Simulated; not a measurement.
# BaPr2NiBr5, RPBE +U: a self-consistent calculation at fixed positions

Program: an electronic-structure code (development build), plane waves with its own PAW datasets. The cell is a known structure type with other elements put in, then strained and with its atoms displaced. It was generated, and needn't be a real material.

## Input

Lengths are in Å, energies in eV and positions fractional. Keys for the starting density, mixing and convergence are left out.

```yaml
crystal:
  lattice:
    - [-0.032903, 7.226745, 0.010505]
    - [4.586277, -0.021238, 0.034649]
    - [2.223981, 3.592438, -7.107702]
  atoms:
    - { symbol: Ba, position: [0.016205, 0.046644, 0.97347] }
    - { symbol: Pr, position: [0.734, 0.237276, 0.561524] }
    - { symbol: Pr, position: [0.250592, 0.796326, 0.368902] }
    - { symbol: Ni, position: [0.511601, 0.470834, 0.993247] }
    - { symbol: Br, position: [0.106652, 0.346301, 0.2463] }
    - { symbol: Br, position: [0.587842, 0.348333, 0.312586] }
    - { symbol: Br, position: [0.871673, 0.615214, 0.687478] }
    - { symbol: Br, position: [0.394002, 0.66286, 0.699561] }
    - { symbol: Br, position: [0.523889, 0.010109, 0.999888] }
kpoints:
  mp_grid: { grid: [3, 4, 3], shift: [0.5, 0.5, 0.5] }
magnetization:
  spin_polarized: false
scf:
  occupations: { method: fermi_dirac }
hamiltonian:
  pseudopotentials: { kind: paw }
  xc: rpbe
  hubbard:
    projectors: atomic
    sites:
      - { species: Ni, l: d, u_eff: 3.88 }
      - { species: Pr, l: f, u_eff: 5.47 }
basis:
  ecutwfc: 420
```

## Result

- Free energy: -39641.5658 eV per cell, -4404.6184 eV per atom (its zero depends on the PAW datasets)
- Energy extrapolated to zero smearing: -39641.4683 eV per cell
- Valence electrons: 89
- k-points at the start of the run: 18
- Spin: not polarised

Electrons near each atom are the smooth valence density's integral over a sphere (radii in Å: Ba 1.40, Pr 1.40, Ni 1.38, Br 1.40). The spheres may overlap, only waves up to 11 Å⁻¹ are summed, and the values aren't ionic charges.

| Atom | Electrons |
|---|---|
| Ba 1 | 7.36 |
| Pr 2 | 10.58 |
| Pr 3 | 10.52 |
| Ni 4 | 17.87 |
| Br 5 | 6.32 |
| Br 6 | 6.23 |
| Br 7 | 6.33 |
| Br 8 | 6.13 |
| Br 9 | 6.52 |

Eigenvalues of the Hubbard occupation matrices (for one spin):

- Pr 2 4f: 0.01 0.01 0.01 0.01 0.02 0.04 0.99
- Pr 3 4f: 0.01 0.01 0.01 0.01 0.02 0.05 1.00
- Ni 4 3d: 0.91 0.94 0.94 0.96 0.96

Long-wave Fourier components of the smooth valence density, as its integral over the cell times exp(-iG·r), in electrons:

| h k l | d, Å | Re | Im |
|---|---|---|---|
| 0 0 1 | 7.130 | 6.99 | -2.17 |
| 1 0 0 | 6.454 | -17.0 | 1.32 |
| 1 0 1 | 6.438 | -25.1 | -3.40 |
| 0 1 0 | 4.385 | -13.6 | -5.70 |
| 0 1 1 | 4.347 | -9.19 | -5.25 |
| 1 0 -1 | 3.977 | -3.06 | -1.39 |
| 1 0 2 | 3.966 | -3.37 | 6.43 |
| 1 -1 0 | 3.888 | 0.59 | -4.95 |
| 1 1 1 | 3.856 | 2.85 | 0.06 |
| 2 0 1 | 3.613 | 19.9 | -2.16 |
| 0 0 2 | 3.565 | 15.1 | 2.40 |
| 1 -1 1 | 3.430 | 24.0 | 3.00 |
| 1 1 0 | 3.412 | 27.4 | -1.19 |
| 1 -1 -1 | 3.398 | 26.2 | -1.92 |

This state isn't known to be the ground state.
